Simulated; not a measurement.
# Sr2Se2O6, PBE: a self-consistent calculation at fixed positions

Program: an electronic-structure code (development build), plane waves with its own PAW datasets. The cell matches entry 2213989 of the Crystallography Open Database, at 1.019 times its volume per atom.

## Input

Lengths are in Å, energies in eV and positions fractional. Keys for the starting density, mixing and convergence are left out.

```yaml
crystal:
  lattice:
    - [6.611724, 0.0, 0.0]
    - [0.0, 5.509502, 0.0]
    - [-1.342069, 0.0, 4.277565]
  atoms:
    - { symbol: Sr, position: [0.7016, 0.25, 0.3473] }
    - { symbol: Sr, position: [0.2984, 0.75, 0.6527] }
    - { symbol: Se, position: [0.1566, 0.25, 0.0639] }
    - { symbol: Se, position: [0.8434, 0.75, 0.9361] }
    - { symbol: O, position: [0.1081, 0.25, 0.6735] }
    - { symbol: O, position: [0.8919, 0.75, 0.3265] }
    - { symbol: O, position: [0.3287, 0.4855, 0.1743] }
    - { symbol: O, position: [0.6713, 0.9855, 0.8257] }
    - { symbol: O, position: [0.6713, 0.5145, 0.8257] }
    - { symbol: O, position: [0.3287, 0.0145, 0.1743] }
kpoints:
  mp_grid: { grid: [3, 3, 4], shift: [0.0, 0.0, 0.0] }
magnetization:
  spin_polarized: false
scf:
  occupations: { method: fermi_dirac }
  lower_state_search: "off"
hamiltonian:
  pseudopotentials: { kind: paw }
  xc: pbe
basis:
  ecutwfc: 420
```

## Result

- Free energy: -21435.1902 eV per cell, -2143.5190 eV per atom (its zero depends on the PAW datasets)
- Energy extrapolated to zero smearing: -21435.1902 eV per cell
- Valence electrons: 88
- k-points at the start of the run: 14
- Spin: not polarised

Electrons near each atom are the smooth valence density's integral over a sphere (radii in Å: Sr 1.40, Se 1.40, O 0.95). The spheres may overlap, only waves up to 11 Å⁻¹ are summed, and the values aren't ionic charges.

| Atom | Electrons |
|---|---|
| Sr 1 | 7.98 |
| Sr 2 | 7.98 |
| Se 3 | 16.95 |
| Se 4 | 16.95 |
| O 5 | 5.76 |
| O 6 | 5.76 |
| O 7 | 5.77 |
| O 8 | 5.77 |
| O 9 | 5.77 |
| O 10 | 5.77 |

Long-wave Fourier components of the smooth valence density, as its integral over the cell times exp(-iG·r), in electrons:

| h k l | d, Å | Re | Im |
|---|---|---|---|
| 1 0 0 | 6.309 | 9.03 | 0.00 |
| 0 0 1 | 4.278 | 20.7 | 0.00 |
| 1 0 -1 | 4.167 | 15.5 | 0.00 |
| 1 1 0 | 4.150 | -17.0 | 0.00 |
| 1 -1 0 | 4.150 | 17.0 | 0.00 |
| 0 1 1 | 3.379 | -10.6 | 0.00 |
| 0 1 -1 | 3.379 | 10.6 | 0.00 |
| 1 1 -1 | 3.323 | -25.7 | 0.00 |
| 1 -1 -1 | 3.323 | 25.7 | 0.00 |
| 2 0 0 | 3.154 | -24.6 | 0.00 |
| 1 0 1 | 3.132 | -3.40 | 0.00 |
| 2 0 -1 | 3.004 | -17.5 | 0.00 |
| 0 2 0 | 2.755 | -20.3 | 0.00 |
| 2 1 0 | 2.737 | -30.2 | 0.00 |

This state isn't known to be the ground state.
